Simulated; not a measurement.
# BaPt2GdP, a composed functional: a self-consistent calculation at fixed positions

Program: an electronic-structure code (development build), plane waves with its own PAW datasets. The cell is a crystal's, with a point defect. It was generated, and needn't be a real material.

## Input

Lengths are in Å, energies in eV and positions fractional. Keys for the starting density, mixing and convergence are left out.

```yaml
crystal:
  lattice:
    - [-0.043603, 4.658398, -0.006179]
    - [4.723817, -0.043603, -0.010271]
    - [2.352233, 2.314693, -5.434495]
  atoms:
    - { symbol: Ba, position: [0.028547, 0.990334, 0.004661], spin: 0.0 }
    - { symbol: Pt, position: [0.713673, 0.237255, 0.522498], spin: 0.0 }
    - { symbol: Pt, position: [0.257494, 0.753946, 0.489581], spin: 0.0 }
    - { symbol: Gd, position: [0.373537, 0.392768, 0.234553], spin: 7.0 }
    - { symbol: P, position: [0.622632, 0.602473, 0.758815], spin: 0.0 }
kpoints:
  mp_grid: { grid: [3, 3, 2], shift: [0, 0, 0] }
magnetization:
  spin_polarized: true
scf:
  occupations: { method: fermi_dirac }
hamiltonian:
  pseudopotentials: { kind: paw }
  xc: { preset: r2scan0, exx: 0.2 }
basis:
  ecutwfc: 500
```

## Result

The hybrid ran on the mesh above. Its free energy and density were then corrected to a 4×4×4 mesh, by adding the change that an r2SCAN run showed between the two meshes.

- Free energy: -41139.4183 eV per cell, -8227.8837 eV per atom (its zero depends on the PAW datasets)
- Valence electrons: 69
- k-points at the start of the run: 10
- Spin: collinear
- Total spin moment of the cell: about 7.2 μB

Electrons near each atom are the smooth valence density's integral over a sphere (radii in Å: Ba 1.40, Pt 1.40, Gd 1.40, P 1.39). The spheres may overlap, only waves up to 11 Å⁻¹ are summed, and the values aren't ionic charges. The spin moments are the program's own, from other spheres that don't overlap.

| Atom | Electrons | Spin moment, μB |
|---|---|---|
| Ba 1 | 7.38 | 0.01 |
| Pt 2 | 16.98 | -0.03 |
| Pt 3 | 17.00 | -0.04 |
| Gd 4 | 15.94 | 7.02 |
| P 5 | 4.47 | 0.00 |

Long-wave Fourier components of the smooth valence density, as its integral over the cell times exp(-iG·r), in electrons:

| h k l | d, Å | Re | Im |
|---|---|---|---|
| 0 0 1 | 5.426 | -22.1 | -10.1 |
| 0 1 1 | 4.338 | -4.22 | 7.32 |
| 0 1 0 | 4.324 | -5.79 | -6.07 |
| 1 0 1 | 4.285 | -6.20 | 5.18 |
| 1 0 0 | 4.276 | -9.89 | -8.67 |
| 1 -1 0 | 3.348 | -6.50 | -1.44 |
| 1 1 1 | 3.286 | -6.32 | -2.33 |
| 0 1 2 | 2.878 | 7.38 | 6.52 |
| 0 1 -1 | 2.866 | 6.01 | -6.87 |
| 1 0 2 | 2.861 | 10.8 | 6.34 |
| 1 0 -1 | 2.853 | 15.2 | -6.20 |
| 1 -1 -1 | 2.851 | 23.0 | 9.72 |
| 1 -1 1 | 2.848 | 26.2 | -8.35 |
| 1 1 2 | 2.817 | 24.4 | -7.82 |

This state isn't known to be the ground state.
